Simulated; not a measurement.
# I4Cu2Ag2, a composed functional: a self-consistent calculation at fixed positions

Program: an electronic-structure code (development build), plane waves with its own PAW datasets. The cell is a known structure type with other elements put in, at an estimated volume. It was generated, and needn't be a real material.

## Input

Lengths are in Å, energies in eV and positions fractional. Keys for the starting density, mixing and convergence are left out.

```yaml
crystal:
  lattice:
    - [-3.983434, 3.983434, 3.658645]
    - [3.983434, -3.983434, 3.658645]
    - [3.983434, 3.983434, -3.658645]
  atoms:
    - { symbol: I, position: [0.682, 0.182, 0.864] }
    - { symbol: I, position: [0.182, 0.318, 0.5] }
    - { symbol: I, position: [0.318, 0.818, 0.136] }
    - { symbol: I, position: [0.818, 0.682, 0.5] }
    - { symbol: Cu, position: [0.25, 0.25, 0.0] }
    - { symbol: Cu, position: [0.75, 0.75, 0.0] }
    - { symbol: Ag, position: [0.25, 0.75, 0.5] }
    - { symbol: Ag, position: [0.75, 0.25, 0.5] }
kpoints:
  mp_grid: { grid: [2, 2, 2], shift: [0, 0, 0] }
magnetization:
  spin_polarized: false
scf:
  occupations: { method: fermi_dirac }
hamiltonian:
  pseudopotentials: { kind: paw }
  xc:
    exchange: pbe
    correlation: pbe
    exx: { coeff: 0.389, omega: 0.246 }
basis:
  ecutwfc: 420
```

## Result

The hybrid ran on the mesh above. Its free energy and density were then corrected to a 4×4×3 mesh, by adding the change that a PBE run showed between the two meshes.

- Free energy: -58519.6202 eV per cell, -7314.9525 eV per atom (its zero depends on the PAW datasets)
- Valence electrons: 144
- k-points at the start of the run: 4
- Spin: not polarised

Electrons near each atom are the smooth valence density's integral over a sphere (radii in Å: I 1.40, Cu 1.40, Ag 1.40). The spheres may overlap, only waves up to 11 Å⁻¹ are summed, and the values aren't ionic charges.

| Atom | Electrons |
|---|---|
| I 1 | 15.13 |
| I 2 | 15.13 |
| I 3 | 15.13 |
| I 4 | 15.13 |
| Cu 5 | 17.78 |
| Cu 6 | 17.78 |
| Ag 7 | 18.12 |
| Ag 8 | 18.12 |

Long-wave Fourier components of the smooth valence density, as its integral over the cell times exp(-iG·r), in electrons:

| h k l | d, Å | Re | Im |
|---|---|---|---|
| 0 0 1 | 5.633 | -8.71 | 0.00 |
| 1 -1 0 | 5.633 | -8.71 | 0.00 |
| 1 -1 1 | 3.983 | 29.4 | 0.00 |
| 1 -1 -1 | 3.983 | 29.4 | 0.00 |
| 1 1 -1 | 3.659 | -12.9 | 0.00 |
| 2 -1 -1 | 3.203 | -29.3 | 0.00 |
| 1 0 -2 | 3.203 | 29.3 | 0.00 |
| 1 -2 0 | 3.203 | -29.3 | 0.00 |
| 2 -1 0 | 3.203 | 29.3 | 0.00 |
| 0 1 1 | 3.203 | 29.3 | 0.00 |
| 0 1 -2 | 3.203 | -29.3 | 0.00 |
| 1 0 1 | 3.203 | -29.3 | 0.00 |
| 1 -2 1 | 3.203 | 29.3 | 0.00 |
| 2 0 -1 | 3.068 | -10.8 | 0.00 |

This state isn't known to be the ground state.
